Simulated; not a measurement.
# Te6Mo6Ag, PBE: a self-consistent calculation at fixed positions

Program: an electronic-structure code (development build), plane waves with its own PAW datasets. The cell is disordered. It was generated, and needn't be a real material.

## Input

Lengths are in Å, energies in eV and positions fractional. Keys for the starting density, mixing and convergence are left out.

```yaml
crystal:
  lattice:
    - [6.815356, 0.235678, 0.407233]
    - [1.030613, 6.90321, -0.705464]
    - [-0.052083, -0.606297, 7.060251]
  atoms:
    - { symbol: Te, position: [0.069991, 0.723234, 0.297296] }
    - { symbol: Te, position: [0.378315, 0.530096, 0.973752] }
    - { symbol: Mo, position: [0.08414, 0.886008, 0.937955] }
    - { symbol: Mo, position: [0.757913, 0.972887, 0.580761] }
    - { symbol: Ag, position: [0.444624, 0.074585, 0.907233] }
    - { symbol: Mo, position: [0.79439, 0.278351, 0.950976] }
    - { symbol: Mo, position: [0.149268, 0.127999, 0.610278] }
    - { symbol: Te, position: [0.743144, 0.68052, 0.863328] }
    - { symbol: Te, position: [0.136012, 0.304147, 0.186178] }
    - { symbol: Te, position: [0.41575, 0.887324, 0.237294] }
    - { symbol: Te, position: [0.818067, 0.499841, 0.464425] }
    - { symbol: Mo, position: [0.483314, 0.284407, 0.417566] }
    - { symbol: Mo, position: [0.411428, 0.72321, 0.604698] }
kpoints:
  mp_grid: { grid: [3, 3, 3], shift: [0.0, 0.5, 0.5] }
magnetization:
  spin_polarized: false
scf:
  occupations: { method: fermi_dirac }
  lower_state_search: "off"
hamiltonian:
  pseudopotentials: { kind: paw }
  xc: pbe
basis:
  ecutwfc: 420
```

## Result

- Free energy: -79190.3788 eV per cell, -6091.5676 eV per atom (its zero depends on the PAW datasets)
- Energy extrapolated to zero smearing: -79190.0864 eV per cell
- Valence electrons: 199
- k-points at the start of the run: 14
- Spin: not polarised

Electrons near each atom are the smooth valence density's integral over a sphere (radii in Å: Te 1.40, Mo 1.40, Ag 1.40). The spheres may overlap, only waves up to 11 Å⁻¹ are summed, and the values aren't ionic charges.

| Atom | Electrons |
|---|---|
| Te 1 | 14.18 |
| Te 2 | 14.12 |
| Mo 3 | 12.27 |
| Mo 4 | 12.21 |
| Ag 5 | 18.10 |
| Mo 6 | 12.22 |
| Mo 7 | 12.16 |
| Te 8 | 14.11 |
| Te 9 | 14.15 |
| Te 10 | 14.12 |
| Te 11 | 14.13 |
| Mo 12 | 12.25 |
| Mo 13 | 12.28 |

Long-wave Fourier components of the smooth valence density, as its integral over the cell times exp(-iG·r), in electrons:

| h k l | d, Å | Re | Im |
|---|---|---|---|
| 0 0 1 | 6.939 | 8.90 | 2.62 |
| 0 1 0 | 6.772 | 8.31 | 6.64 |
| 1 0 0 | 6.703 | -12.2 | -12.3 |
| 0 1 -1 | 5.409 | 5.59 | -16.4 |
| 1 1 0 | 5.284 | -8.49 | -13.4 |
| 1 0 1 | 5.037 | -26.1 | -21.8 |
| 1 0 -1 | 4.630 | 15.0 | -0.63 |
| 0 1 1 | 4.429 | -0.52 | 10.8 |
| 1 1 -1 | 4.393 | -3.74 | -3.47 |
| 1 -1 0 | 4.372 | -5.53 | -14.5 |
| 1 -1 1 | 4.047 | -5.49 | 19.0 |
| 1 1 1 | 4.037 | 10.2 | 8.12 |
| 0 0 2 | 3.469 | 23.2 | 22.0 |
| 1 -1 -1 | 3.428 | 0.16 | -16.1 |

This state isn't known to be the ground state.
